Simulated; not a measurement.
# Pb2Au4Zr2S8, LDA: a self-consistent calculation at fixed positions

Program: an electronic-structure code (development build), plane waves with its own PAW datasets. The cell is a known structure type with other elements put in, at an estimated volume, with no exact symmetry. It was generated, and needn't be a real material.

## Input

Lengths are in Å, energies in eV and positions fractional. Keys for the starting density, mixing and convergence are left out.

```yaml
crystal:
  lattice:
    - [0.02415519, 7.9793824, -0.23835845]
    - [7.78808969, -3.96696654, 0.22141345]
    - [2.14473101, 0.19162912, -5.87318958]
  atoms:
    - { symbol: Pb, position: [0.615243, 0.00095, 0.747898] }
    - { symbol: Pb, position: [0.377334, 0.992952, 0.258007] }
    - { symbol: Au, position: [0.627806, 0.502073, 0.759491] }
    - { symbol: Au, position: [0.122011, 0.496412, 0.735883] }
    - { symbol: Au, position: [0.376837, 0.508689, 0.227011] }
    - { symbol: Au, position: [0.869181, 0.494999, 0.274957] }
    - { symbol: Zr, position: [0.124805, 0.998919, 0.744447] }
    - { symbol: Zr, position: [0.883544, 0.997837, 0.243243] }
    - { symbol: S, position: [0.213819, 0.195893, 0.00274] }
    - { symbol: S, position: [0.996799, 0.811937, 0.496325] }
    - { symbol: S, position: [0.803573, 0.802935, 0.014733] }
    - { symbol: S, position: [0.990515, 0.200021, 0.505026] }
    - { symbol: S, position: [0.449208, 0.217147, 0.531037] }
    - { symbol: S, position: [0.230243, 0.788838, 0.975676] }
    - { symbol: S, position: [0.5633, 0.787588, 0.465183] }
    - { symbol: S, position: [0.757839, 0.213113, 0.042371] }
kpoints:
  mp_grid: { grid: [3, 3, 3], shift: [0.0, 0.5, 0.0] }
magnetization:
  spin_polarized: false
scf:
  occupations: { method: gaussian, width: 0.0367 }
  lower_state_search: "off"
hamiltonian:
  pseudopotentials: { kind: paw }
  xc: lda
basis:
  ecutwfc: 420
```

## Result

- Free energy: -89778.0742 eV per cell, -5611.1296 eV per atom (its zero depends on the PAW datasets)
- Energy extrapolated to zero smearing: -89778.0723 eV per cell
- Valence electrons: 176
- k-points at the start of the run: 14
- Spin: not polarised

Electrons near each atom are the smooth valence density's integral over a sphere (radii in Å: Pb 1.40, Au 1.40, Zr 1.40, S 1.32). The spheres may overlap, only waves up to 11 Å⁻¹ are summed, and the values aren't ionic charges.

| Atom | Electrons |
|---|---|
| Pb 1 | 11.95 |
| Pb 2 | 11.98 |
| Au 3 | 17.50 |
| Au 4 | 17.49 |
| Au 5 | 17.50 |
| Au 6 | 17.50 |
| Zr 7 | 10.18 |
| Zr 8 | 10.26 |
| S 9 | 5.31 |
| S 10 | 5.38 |
| S 11 | 5.36 |
| S 12 | 5.26 |
| S 13 | 5.25 |
| S 14 | 5.23 |
| S 15 | 5.26 |
| S 16 | 5.20 |

Long-wave Fourier components of the smooth valence density, as its integral over the cell times exp(-iG·r), in electrons:

| h k l | d, Å | Re | Im |
|---|---|---|---|
| 0 1 0 | 7.361 | -12.4 | 0.72 |
| 1 -1 0 | 7.052 | 1.52 | -0.96 |
| 1 0 0 | 6.964 | 1.34 | 0.89 |
| 0 0 1 | 5.893 | -1.35 | -0.86 |
| 0 1 1 | 5.590 | 1.78 | -0.12 |
| 1 0 1 | 5.052 | -1.38 | -1.66 |
| 1 -1 -1 | 4.773 | 1.49 | 1.53 |
| 1 -1 1 | 4.306 | 2.41 | 1.19 |
| 1 -2 0 | 4.207 | -1.72 | -3.12 |
| 1 1 0 | 4.151 | -1.85 | -2.08 |
| 1 0 -1 | 4.094 | -2.11 | -1.96 |
| 1 1 1 | 4.037 | 3.71 | -0.23 |
| 0 1 -1 | 4.000 | -1.39 | 0.95 |
| 2 -1 0 | 3.984 | 1.35 | 0.07 |

This state isn't known to be the ground state.
